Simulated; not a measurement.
# InP, PBE: a self-consistent calculation at fixed positions

Program: an electronic-structure code (development build), plane waves with its own PAW datasets. The cell is a known structure type with other elements put in, at an estimated volume. It was generated, and needn't be a real material.

## Input

Lengths are in Å, energies in eV and positions fractional. Keys for the starting density, mixing and convergence are left out.

```yaml
crystal:
  lattice:
    - [0.0, 2.979166, 2.979166]
    - [2.979166, 0.0, 2.979166]
    - [2.979166, 2.979166, 0.0]
  atoms:
    - { symbol: In, position: [0.0, 0.0, 0.0] }
    - { symbol: P, position: [0.25, 0.25, 0.25] }
kpoints:
  mp_grid: { grid: [5, 5, 5], shift: [0.0, 0.0, 0.0] }
magnetization:
  spin_polarized: false
scf:
  occupations: { method: fermi_dirac }
  lower_state_search: "off"
hamiltonian:
  pseudopotentials: { kind: paw }
  xc: pbe
basis:
  ecutwfc: 420
```

## Result

- Free energy: -6353.9741 eV per cell, -3176.9870 eV per atom (its zero depends on the PAW datasets)
- Energy extrapolated to zero smearing: -6353.9731 eV per cell
- Valence electrons: 18
- k-points at the start of the run: 10
- Spin: not polarised

Electrons near each atom are the smooth valence density's integral over a sphere (radii in Å: In 1.40, P 1.39). The spheres may overlap, only waves up to 11 Å⁻¹ are summed, and the values aren't ionic charges.

| Atom | Electrons |
|---|---|
| In 1 | 11.52 |
| P 2 | 4.52 |

Long-wave Fourier components of the smooth valence density, as its integral over the cell times exp(-iG·r), in electrons:

| h k l | d, Å | Re | Im |
|---|---|---|---|
| 0 0 1 | 3.440 | 8.40 | -2.37 |
| 0 1 0 | 3.440 | 8.40 | -2.37 |
| 1 0 0 | 3.440 | 8.40 | -2.37 |
| 1 1 1 | 3.440 | 8.40 | 2.37 |
| 0 1 1 | 2.979 | 5.74 | 0.00 |
| 1 0 1 | 2.979 | 5.74 | 0.00 |
| 1 1 0 | 2.979 | 5.74 | 0.00 |
| 0 1 -1 | 2.107 | 5.56 | 0.00 |
| 1 0 -1 | 2.107 | 5.56 | 0.00 |
| 1 1 2 | 2.107 | 5.56 | 0.00 |
| 1 2 1 | 2.107 | 5.56 | 0.00 |
| 1 -1 0 | 2.107 | 5.56 | 0.00 |
| 2 1 1 | 2.107 | 5.56 | 0.00 |
| 0 1 2 | 1.796 | 3.98 | 0.00 |

This state isn't known to be the ground state.
